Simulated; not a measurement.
# ZrS, a composed functional: a self-consistent calculation at fixed positions

Program: an electronic-structure code (development build), plane waves with its own PAW datasets. The cell is a crystal's, with a point defect. It was generated, and needn't be a real material.

## Input

Lengths are in Å, energies in eV and positions fractional. Keys for the starting density, mixing and convergence are left out.

```yaml
crystal:
  lattice:
    - [0.006092, 2.782141, 2.788159]
    - [2.845103, -0.059361, 2.853612]
    - [2.733956, 2.736447, 0.051786]
  atoms:
    - { symbol: Zr, position: [0.969068, 0.023098, 0.936738] }
    - { symbol: S, position: [0.389126, 0.533217, 0.451193] }
kpoints:
  mp_grid: { grid: [6, 5, 6], shift: [0.0, 0.0, 0.0] }
magnetization:
  spin_polarized: false
scf:
  occupations: { method: gaussian, width: 0.0581 }
  lower_state_search: "off"
hamiltonian:
  pseudopotentials: { kind: paw }
  xc:
    exchange: { pbe: { weight: 1.0, kappa: 0.583, mu: 0.1248 } }
    correlation: pbe
basis:
  ecutwfc: 420
```

## Result

- Free energy: -5004.2749 eV per cell, -2502.1374 eV per atom (its zero depends on the PAW datasets)
- Energy extrapolated to zero smearing: -5004.2736 eV per cell
- Valence electrons: 18
- k-points at the start of the run: 92
- Spin: not polarised

Electrons near each atom are the smooth valence density's integral over a sphere (radii in Å: Zr 1.40, S 1.32). The spheres may overlap, only waves up to 11 Å⁻¹ are summed, and the values aren't ionic charges.

| Atom | Electrons |
|---|---|
| Zr 1 | 9.89 |
| S 2 | 5.39 |

Long-wave Fourier components of the smooth valence density, as its integral over the cell times exp(-iG·r), in electrons:

| h k l | d, Å | Re | Im |
|---|---|---|---|
| 0 1 0 | 3.312 | 3.50 | -0.30 |
| 1 1 1 | 3.220 | 3.71 | 0.61 |
| 1 0 0 | 3.211 | 4.01 | -0.71 |
| 0 0 1 | 3.141 | 3.00 | 1.55 |
| 1 1 0 | 2.793 | 7.33 | 1.30 |
| 1 0 1 | 2.788 | 5.64 | 4.85 |
| 0 1 1 | 2.783 | 7.39 | 1.56 |
| 1 2 1 | 2.014 | 3.77 | 1.42 |
| 1 -1 0 | 2.007 | 3.52 | 1.72 |
| 0 1 -1 | 1.977 | 3.29 | -1.96 |
| 2 1 1 | 1.969 | 2.50 | 2.58 |
| 1 1 2 | 1.934 | 2.25 | 2.80 |
| 1 0 -1 | 1.931 | 3.50 | -0.33 |
| 0 2 1 | 1.717 | 1.98 | 0.25 |

This state isn't known to be the ground state.
